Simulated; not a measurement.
# YKS2, PBE: a self-consistent calculation at fixed positions

Program: an electronic-structure code (development build), plane waves with its own PAW datasets. The cell is a slab in vacuum. It was generated, and needn't be a real material.

## Input

Lengths are in Å, energies in eV and positions fractional. Keys for the starting density, mixing and convergence are left out.

```yaml
crystal:
  lattice:
    - [4.082215, 0.0, 0.0]
    - [-2.206952, -3.527561, 0.0]
    - [0.0, 0.0, 20.089788]
  atoms:
    - { symbol: "Y", position: [0.576336, 0.369933, 0.128671] }
    - { symbol: K, position: [0.249494, 0.68408, 0.31438] }
    - { symbol: S, position: [0.932248, 0.085817, 0.191043] }
    - { symbol: S, position: [0.251689, 0.679085, 0.052563] }
kpoints:
  mp_grid: { grid: [5, 5, 1], shift: [0.0, 0.5, 0.0] }
magnetization:
  spin_polarized: false
scf:
  occupations: { method: fermi_dirac }
  lower_state_search: "off"
hamiltonian:
  pseudopotentials: { kind: paw }
  xc: pbe
basis:
  ecutwfc: 420
```

## Result

- Free energy: -7195.8136 eV per cell, -1798.9534 eV per atom (its zero depends on the PAW datasets)
- Energy extrapolated to zero smearing: -7195.7708 eV per cell
- Valence electrons: 32
- k-points at the start of the run: 13
- Spin: not polarised

Electrons near each atom are the smooth valence density's integral over a sphere (radii in Å: Y 1.40, K 1.40, S 1.32). The spheres may overlap, only waves up to 11 Å⁻¹ are summed, and the values aren't ionic charges.

| Atom | Electrons |
|---|---|
| Y 1 | 8.87 |
| K 2 | 7.82 |
| S 3 | 5.42 |
| S 4 | 5.21 |

Long-wave Fourier components of the smooth valence density, as its integral over the cell times exp(-iG·r), in electrons:

| h k l | d, Å | Re | Im |
|---|---|---|---|
| 0 0 1 | 20.090 | 11.8 | -23.2 |
| 0 0 2 | 10.045 | -5.90 | -11.3 |
| 0 0 3 | 6.697 | -1.53 | -5.16 |
| 0 0 4 | 5.022 | -6.59 | -5.98 |
| 0 0 5 | 4.018 | -6.46 | 5.26 |
| 1 -1 0 | 3.604 | -4.72 | 0.76 |
| 1 -1 1 | 3.548 | 2.05 | 0.24 |
| 1 -1 -1 | 3.548 | 0.07 | -5.37 |
| 0 1 0 | 3.528 | -4.99 | 2.04 |
| 0 1 1 | 3.474 | -1.34 | -0.05 |
| 0 1 -1 | 3.474 | -3.22 | -5.75 |
| 1 0 0 | 3.461 | -2.28 | -4.80 |
| 1 0 1 | 3.410 | -5.59 | 2.54 |
| 1 0 -1 | 3.410 | 0.38 | 0.53 |

This state isn't known to be the ground state.
